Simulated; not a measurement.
# Nd4P8Ni8, PBE: a self-consistent calculation at fixed positions

Program: an electronic-structure code (development build), plane waves with its own PAW datasets. The cell is a slab in vacuum. It was generated, and needn't be a real material.

## Input

Lengths are in Å, energies in eV and positions fractional. Keys for the starting density, mixing and convergence are left out.

```yaml
crystal:
  lattice:
    - [3.819394, 0.0, 0.0]
    - [0.003976, -3.832053, 0.0]
    - [0.0, 0.0, 30.499879]
  atoms:
    - { symbol: Nd, position: [0.354707, 0.330011, 0.09268] }
    - { symbol: Nd, position: [0.71508, 0.789069, 0.239778] }
    - { symbol: Nd, position: [0.304684, 0.272131, 0.389614] }
    - { symbol: Nd, position: [0.823723, 0.797873, 0.549585] }
    - { symbol: P, position: [0.87014, 0.799148, 0.126676] }
    - { symbol: P, position: [0.362971, 0.302388, 0.284178] }
    - { symbol: P, position: [0.765944, 0.77227, 0.426306] }
    - { symbol: P, position: [0.258086, 0.31125, 0.578885] }
    - { symbol: P, position: [0.795897, 0.810368, 0.057489] }
    - { symbol: P, position: [0.290022, 0.322296, 0.203328] }
    - { symbol: P, position: [0.835824, 0.760315, 0.355275] }
    - { symbol: P, position: [0.306717, 0.251104, 0.511359] }
    - { symbol: Ni, position: [0.289094, 0.782092, 0.014395] }
    - { symbol: Ni, position: [0.83112, 0.324289, 0.168524] }
    - { symbol: Ni, position: [0.262401, 0.793422, 0.32161] }
    - { symbol: Ni, position: [0.730045, 0.230854, 0.464079] }
    - { symbol: Ni, position: [0.759977, 0.261777, 0.02391] }
    - { symbol: Ni, position: [0.253947, 0.789192, 0.171865] }
    - { symbol: Ni, position: [0.759556, 0.26987, 0.319752] }
    - { symbol: Ni, position: [0.288678, 0.708862, 0.464179] }
kpoints:
  mp_grid: { grid: [5, 5, 1], shift: [0.0, 0.0, 0.0] }
magnetization:
  spin_polarized: false
scf:
  occupations: { method: fermi_dirac }
  lower_state_search: "off"
hamiltonian:
  pseudopotentials: { kind: paw }
  xc: pbe
basis:
  ecutwfc: 420
```

## Result

- Free energy: -82093.4698 eV per cell, -4104.6735 eV per atom (its zero depends on the PAW datasets)
- Energy extrapolated to zero smearing: -82092.4210 eV per cell
- Valence electrons: 240
- k-points at the start of the run: 13
- Spin: not polarised

Electrons near each atom are the smooth valence density's integral over a sphere (radii in Å: Nd 1.40, P 1.39, Ni 1.38). The spheres may overlap, only waves up to 11 Å⁻¹ are summed, and the values aren't ionic charges.

| Atom | Electrons |
|---|---|
| Nd 1 | 11.82 |
| Nd 2 | 11.83 |
| Nd 3 | 11.84 |
| Nd 4 | 11.70 |
| P 5 | 5.48 |
| P 6 | 5.70 |
| P 7 | 5.42 |
| P 8 | 4.82 |
| P 9 | 5.50 |
| P 10 | 5.59 |
| P 11 | 5.78 |
| P 12 | 5.20 |
| Ni 13 | 17.54 |
| Ni 14 | 18.44 |
| Ni 15 | 18.59 |
| Ni 16 | 18.23 |
| Ni 17 | 17.94 |
| Ni 18 | 18.64 |
| Ni 19 | 18.69 |
| Ni 20 | 18.13 |

Long-wave Fourier components of the smooth valence density, as its integral over the cell times exp(-iG·r), in electrons:

| h k l | d, Å | Re | Im |
|---|---|---|---|
| 0 0 1 | 30.500 | -17.2 | -121 |
| 0 0 2 | 15.250 | 34.5 | -8.92 |
| 0 0 3 | 10.167 | -5.19 | -26.0 |
| 0 0 4 | 7.625 | 24.0 | -10.7 |
| 0 0 5 | 6.100 | 8.81 | 1.41 |
| 0 0 6 | 5.083 | 60.3 | -1.06 |
| 0 0 7 | 4.357 | 27.4 | -81.4 |
| 0 1 0 | 3.832 | -2.55 | 0.61 |
| 1 0 0 | 3.819 | -7.03 | -0.49 |
| 0 0 8 | 3.812 | -33.3 | -4.16 |
| 0 1 1 | 3.802 | -3.09 | 1.51 |
| 0 1 -1 | 3.802 | -0.23 | -4.64 |
| 1 0 1 | 3.790 | 1.19 | 0.69 |
| 1 0 -1 | 3.790 | 3.74 | -4.85 |

This state isn't known to be the ground state.
